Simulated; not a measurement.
# Se2K3SrO8, r2SCAN: a self-consistent calculation at fixed positions

Program: an electronic-structure code (development build), plane waves with its own PAW datasets. The cell is a known structure type with other elements put in, at an estimated volume. It was generated, and needn't be a real material.

## Input

Lengths are in Å, energies in eV and positions fractional. Keys for the starting density, mixing and convergence are left out.

```yaml
crystal:
  lattice:
    - [5.92817, 0.0, 0.0]
    - [-2.964085, 5.13395, 0.0]
    - [0.0, 0.0, 7.580349]
  atoms:
    - { symbol: Se, position: [0.3333, 0.6667, 0.27241] }
    - { symbol: Se, position: [0.6667, 0.3333, 0.72759] }
    - { symbol: K, position: [0.3333, 0.6667, 0.824] }
    - { symbol: K, position: [0.6667, 0.3333, 0.176] }
    - { symbol: K, position: [0.0, 0.0, 0.5] }
    - { symbol: Sr, position: [0.0, 0.0, 0.0] }
    - { symbol: O, position: [0.3333, 0.6667, 0.4852] }
    - { symbol: O, position: [0.6667, 0.3333, 0.5148] }
    - { symbol: O, position: [0.1842, 0.3685, 0.1965] }
    - { symbol: O, position: [0.6315, 0.8157, 0.1965] }
    - { symbol: O, position: [0.1843, 0.8158, 0.1965] }
    - { symbol: O, position: [0.3685, 0.1842, 0.8035] }
    - { symbol: O, position: [0.8157, 0.6315, 0.8035] }
    - { symbol: O, position: [0.8158, 0.1843, 0.8035] }
kpoints:
  mp_grid: { grid: [4, 4, 3], shift: [0.0, 0.0, 0.5] }
magnetization:
  spin_polarized: false
scf:
  occupations: { method: methfessel_paxton, width: 0.0581 }
  lower_state_search: "off"
hamiltonian:
  pseudopotentials: { kind: paw }
  xc: r2scan
basis:
  ecutwfc: 500
```

## Result

- Free energy: -23687.5883 eV per cell, -1691.9706 eV per atom (its zero depends on the PAW datasets)
- Energy extrapolated to zero smearing: -23687.5879 eV per cell
- Valence electrons: 117
- k-points at the start of the run: 17
- Spin: not polarised

Electrons near each atom are the smooth valence density's integral over a sphere (radii in Å: Se 1.40, K 1.40, Sr 1.40, O 0.95). The spheres may overlap, only waves up to 11 Å⁻¹ are summed, and the values aren't ionic charges.

| Atom | Electrons |
|---|---|
| Se 1 | 18.65 |
| Se 2 | 18.65 |
| K 3 | 7.83 |
| K 4 | 7.83 |
| K 5 | 7.80 |
| Sr 6 | 8.16 |
| O 7 | 5.84 |
| O 8 | 5.84 |
| O 9 | 5.87 |
| O 10 | 5.87 |
| O 11 | 5.87 |
| O 12 | 5.87 |
| O 13 | 5.87 |
| O 14 | 5.87 |

Long-wave Fourier components of the smooth valence density, as its integral over the cell times exp(-iG·r), in electrons:

| h k l | d, Å | Re | Im |
|---|---|---|---|
| 0 0 1 | 7.580 | 3.38 | 0.00 |
| 0 1 0 | 5.134 | -10.3 | 0.00 |
| 1 0 0 | 5.134 | -10.3 | 0.00 |
| 1 -1 0 | 5.134 | -10.3 | 0.00 |
| 0 1 1 | 4.251 | 27.9 | 0.00 |
| 0 1 -1 | 4.251 | -18.7 | 0.00 |
| 1 0 1 | 4.251 | -18.7 | 0.00 |
| 1 0 -1 | 4.251 | 27.9 | 0.00 |
| 1 -1 1 | 4.251 | 27.9 | 0.00 |
| 1 -1 -1 | 4.251 | -18.7 | 0.00 |
| 0 0 2 | 3.790 | -31.9 | 0.00 |
| 0 1 2 | 3.049 | 10.2 | 0.00 |
| 0 1 -2 | 3.049 | 25.1 | 0.00 |
| 1 0 2 | 3.049 | 25.1 | 0.00 |

This state isn't known to be the ground state.
